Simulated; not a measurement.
# Na2S2C6, PBE: a self-consistent calculation at fixed positions

Program: an electronic-structure code (development build), plane waves with its own PAW datasets. The cell is a known structure type with other elements put in, at an estimated volume. It was generated, and needn't be a real material.

## Input

Lengths are in Å, energies in eV and positions fractional. Keys for the starting density, mixing and convergence are left out.

```yaml
crystal:
  lattice:
    - [2.556033, 4.427178, 0.0]
    - [-2.556033, 4.427178, 0.0]
    - [0.0, -2.951449, 5.12139]
  atoms:
    - { symbol: Na, position: [0.6391, 0.6391, 0.9173] }
    - { symbol: Na, position: [0.3609, 0.3609, 0.0827] }
    - { symbol: S, position: [0.83904, 0.83904, 0.51712] }
    - { symbol: S, position: [0.16096, 0.16096, 0.48288] }
    - { symbol: C, position: [0.8099, 0.0413, 0.2914] }
    - { symbol: C, position: [0.4402, 0.8099, 0.2914] }
    - { symbol: C, position: [0.0413, 0.4402, 0.2914] }
    - { symbol: C, position: [0.1901, 0.9587, 0.7086] }
    - { symbol: C, position: [0.5598, 0.1901, 0.7086] }
    - { symbol: C, position: [0.9587, 0.5598, 0.7086] }
kpoints:
  mp_grid: { grid: [4, 4, 4], shift: [0.0, 0.0, 0.5] }
magnetization:
  spin_polarized: false
scf:
  occupations: { method: cold, width: 0.0276 }
  lower_state_search: "off"
hamiltonian:
  pseudopotentials: { kind: paw }
  xc: pbe
basis:
  ecutwfc: 420
```

## Result

- Free energy: -6257.7800 eV per cell, -625.7780 eV per atom (its zero depends on the PAW datasets)
- Energy extrapolated to zero smearing: -6257.7806 eV per cell
- Valence electrons: 54
- k-points at the start of the run: 12
- Spin: not polarised

Electrons near each atom are the smooth valence density's integral over a sphere (radii in Å: Na 1.40, S 1.32, C 1.06). The spheres may overlap, only waves up to 11 Å⁻¹ are summed, and the values aren't ionic charges.

| Atom | Electrons |
|---|---|
| Na 1 | 8.74 |
| Na 2 | 8.74 |
| S 3 | 6.39 |
| S 4 | 6.39 |
| C 5 | 3.57 |
| C 6 | 3.57 |
| C 7 | 3.57 |
| C 8 | 3.57 |
| C 9 | 3.57 |
| C 10 | 3.57 |

Long-wave Fourier components of the smooth valence density, as its integral over the cell times exp(-iG·r), in electrons:

| h k l | d, Å | Re | Im |
|---|---|---|---|
| 0 0 1 | 5.121 | 0.11 | 0.00 |
| 0 1 0 | 4.254 | -3.28 | 0.00 |
| 1 1 -1 | 4.254 | -3.28 | 0.00 |
| 1 0 0 | 4.254 | -3.28 | 0.00 |
| 0 1 -1 | 3.836 | -7.74 | 0.00 |
| 1 0 -1 | 3.836 | -7.74 | 0.00 |
| 1 1 0 | 3.836 | -7.74 | 0.00 |
| 0 1 1 | 2.901 | -14.3 | 0.00 |
| 1 0 1 | 2.901 | -14.3 | 0.00 |
| 1 1 -2 | 2.901 | -14.3 | 0.00 |
| 0 0 2 | 2.561 | 0.14 | 0.00 |
| 1 2 -1 | 2.556 | 10.9 | 0.00 |
| 1 -1 0 | 2.556 | 10.9 | 0.00 |
| 2 1 -1 | 2.556 | 10.9 | 0.00 |

This state isn't known to be the ground state.
